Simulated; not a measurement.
# C8N16Hg8, r2SCAN: a self-consistent calculation at fixed positions

Program: an electronic-structure code (development build), plane waves with its own PAW datasets. The cell is disordered. It was generated, and needn't be a real material.

## Input

Lengths are in Å, energies in eV and positions fractional. Keys for the starting density, mixing and convergence are left out.

```yaml
crystal:
  lattice:
    - [7.094806, -0.246198, 0.408594]
    - [0.473696, 8.527431, 0.230944]
    - [-0.818002, 0.894383, 8.638174]
  atoms:
    - { symbol: C, position: [0.208227, 0.935364, 0.489391] }
    - { symbol: C, position: [0.310066, 0.07124, 0.167915] }
    - { symbol: C, position: [0.856639, 0.728222, 0.930752] }
    - { symbol: C, position: [0.6144, 0.74131, 0.737686] }
    - { symbol: C, position: [0.129622, 0.570282, 0.246234] }
    - { symbol: C, position: [0.262866, 0.22954, 0.38537] }
    - { symbol: C, position: [0.101614, 0.326307, 0.153336] }
    - { symbol: C, position: [0.530682, 0.368061, 0.315939] }
    - { symbol: "N", position: [0.325361, 0.472894, 0.475294] }
    - { symbol: "N", position: [0.18552, 0.827544, 0.852318] }
    - { symbol: "N", position: [0.504989, 0.626526, 0.207057] }
    - { symbol: "N", position: [0.753217, 0.167461, 0.358488] }
    - { symbol: "N", position: [0.81617, 0.58731, 0.168676] }
    - { symbol: "N", position: [0.02038, 0.504916, 0.889135] }
    - { symbol: "N", position: [0.734343, 0.970013, 0.591229] }
    - { symbol: "N", position: [0.014392, 0.098444, 0.661242] }
    - { symbol: "N", position: [0.626483, 0.549361, 0.473958] }
    - { symbol: "N", position: [0.905533, 0.291905, 0.791572] }
    - { symbol: "N", position: [0.47301, 0.777005, 0.494205] }
    - { symbol: "N", position: [0.033204, 0.077648, 0.292471] }
    - { symbol: "N", position: [0.3036, 0.529733, 0.037494] }
    - { symbol: "N", position: [0.296096, 0.59228, 0.777884] }
    - { symbol: "N", position: [0.321774, 0.029323, 0.709208] }
    - { symbol: "N", position: [0.49193, 0.03678, 0.419317] }
    - { symbol: Hg, position: [0.577352, 0.255538, 0.627057] }
    - { symbol: Hg, position: [0.280542, 0.266433, 0.889696] }
    - { symbol: Hg, position: [0.959746, 0.386043, 0.486352] }
    - { symbol: Hg, position: [0.702845, 0.324065, 0.045444] }
    - { symbol: Hg, position: [0.758569, 0.858495, 0.298602] }
    - { symbol: Hg, position: [0.9713, 0.713207, 0.626382] }
    - { symbol: Hg, position: [0.960337, 0.023466, 0.995] }
    - { symbol: Hg, position: [0.524412, 0.914787, 0.973644] }
kpoints:
  mp_grid: { grid: [3, 2, 2], shift: [0.5, 0.5, 0.5] }
magnetization:
  spin_polarized: false
scf:
  occupations: { method: cold, width: 0.126 }
  lower_state_search: "off"
hamiltonian:
  pseudopotentials: { kind: paw }
  xc: r2scan
basis:
  ecutwfc: 500
```

## Result

- Free energy: -118675.1082 eV per cell, -3708.5971 eV per atom (its zero depends on the PAW datasets)
- Energy extrapolated to zero smearing: -118675.1105 eV per cell
- Valence electrons: 272
- k-points at the start of the run: 6
- Spin: not polarised

Electrons near each atom are the smooth valence density's integral over a sphere (radii in Å: C 1.06, N 1.02, Hg 1.40). The spheres may overlap, only waves up to 11 Å⁻¹ are summed, and the values aren't ionic charges.

| Atom | Electrons |
|---|---|
| C 1 | 2.87 |
| C 2 | 2.93 |
| C 3 | 2.93 |
| C 4 | 2.89 |
| C 5 | 2.87 |
| C 6 | 2.96 |
| C 7 | 2.94 |
| C 8 | 2.93 |
| N 9 | 4.17 |
| N 10 | 4.15 |
| N 11 | 4.11 |
| N 12 | 4.20 |
| N 13 | 4.19 |
| N 14 | 4.16 |
| N 15 | 4.16 |
| N 16 | 4.12 |
| N 17 | 4.17 |
| N 18 | 4.23 |
| N 19 | 4.12 |
| N 20 | 4.22 |
| N 21 | 4.13 |
| N 22 | 4.10 |
| N 23 | 4.18 |
| N 24 | 4.19 |
| Hg 25 | 18.34 |
| Hg 26 | 18.36 |
| Hg 27 | 18.33 |
| Hg 28 | 18.33 |
| Hg 29 | 18.30 |
| Hg 30 | 18.33 |
| Hg 31 | 18.37 |
| Hg 32 | 18.37 |

Long-wave Fourier components of the smooth valence density, as the integral over the cell of the density times exp(-iG·r), in electrons:

| h k l | d, Å | Re | Im |
|---|---|---|---|
| 0 0 1 | 8.647 | 4.73 | 12.2 |
| 0 1 0 | 8.475 | 12.1 | -23.3 |
| 1 0 0 | 7.102 | 8.80 | 27.2 |
| 0 1 1 | 6.470 | 26.3 | -8.56 |
| 0 1 -1 | 5.707 | 11.1 | -6.63 |
| 1 0 -1 | 5.609 | -31.9 | -15.0 |
| 1 1 0 | 5.519 | -16.7 | 13.9 |
| 1 0 1 | 5.375 | 16.0 | -6.84 |
| 1 -1 0 | 5.371 | 1.11 | 1.22 |
| 1 -1 -1 | 4.810 | -9.28 | 25.1 |
| 1 1 1 | 4.756 | -2.28 | -10.0 |
| 1 1 -1 | 4.555 | 20.9 | -7.82 |
| 1 -1 1 | 4.350 | 34.6 | -1.94 |
| 0 0 2 | 4.324 | 39.3 | 1.89 |

This state isn't known to be the ground state.
